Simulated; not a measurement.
# LuTi2Be4, r2SCAN: a self-consistent calculation at fixed positions

Program: an electronic-structure code (development build), plane waves with its own PAW datasets. The cell is a known structure type with other elements put in, at an estimated volume. It was generated, and needn't be a real material.

## Input

Lengths are in Å, energies in eV and positions fractional. Keys for the starting density, mixing and convergence are left out.

```yaml
crystal:
  lattice:
    - [3.53234037, 0.0, 0.0]
    - [-1.76616969, 3.05909949, 0.0]
    - [0.0, -2.03939566, 8.65135863]
  atoms:
    - { symbol: Lu, position: [0.0, 0.0, 0.0] }
    - { symbol: Ti, position: [0.21518, 0.43036, 0.64554] }
    - { symbol: Ti, position: [0.78482, 0.56964, 0.35446] }
    - { symbol: Be, position: [0.1281, 0.2562, 0.3843] }
    - { symbol: Be, position: [0.8719, 0.7438, 0.6157] }
    - { symbol: Be, position: [0.2926, 0.5852, 0.8778] }
    - { symbol: Be, position: [0.7074, 0.4148, 0.1222] }
kpoints:
  mp_grid: { grid: [6, 6, 2], shift: [0.0, 0.0, 0.5] }
magnetization:
  spin_polarized: false
scf:
  occupations: { method: fermi_dirac }
  lower_state_search: "off"
hamiltonian:
  pseudopotentials: { kind: paw }
  xc: r2scan
basis:
  ecutwfc: 500
```

## Result

- Free energy: -20112.2771 eV per cell, -2873.1824 eV per atom (its zero depends on the PAW datasets)
- Energy extrapolated to zero smearing: -20112.1787 eV per cell
- Valence electrons: 57
- k-points at the start of the run: 21
- Spin: not polarised

Electrons near each atom are the smooth valence density's integral over a sphere (radii in Å: Lu 1.40, Ti 1.40, Be 1.31). The spheres may overlap, only waves up to 11 Å⁻¹ are summed, and the values aren't ionic charges.

| Atom | Electrons |
|---|---|
| Lu 1 | 23.46 |
| Ti 2 | 11.38 |
| Ti 3 | 11.38 |
| Be 4 | 2.64 |
| Be 5 | 2.64 |
| Be 6 | 2.45 |
| Be 7 | 2.45 |

Long-wave Fourier components of the smooth valence density, as its integral over the cell times exp(-iG·r), in electrons:

| h k l | d, Å | Re | Im |
|---|---|---|---|
| 0 0 1 | 8.651 | 9.90 | 0.00 |
| 0 0 2 | 4.326 | 16.2 | 0.00 |
| 0 1 -1 | 3.038 | 21.1 | 0.00 |
| 1 0 0 | 3.038 | 21.0 | 0.00 |
| 1 -1 0 | 3.038 | 21.0 | 0.00 |
| 0 1 0 | 2.978 | 2.92 | 0.00 |
| 1 0 -1 | 2.978 | 2.92 | 0.00 |
| 1 -1 1 | 2.978 | 2.92 | 0.00 |
| 0 0 3 | 2.884 | 29.6 | 0.00 |
| 0 1 -2 | 2.767 | 24.5 | 0.00 |
| 1 0 1 | 2.767 | 24.5 | 0.00 |
| 1 -1 -1 | 2.767 | 24.5 | 0.00 |
| 0 1 1 | 2.635 | 26.2 | 0.00 |
| 1 0 -2 | 2.635 | 26.2 | 0.00 |

This state isn't known to be the ground state.
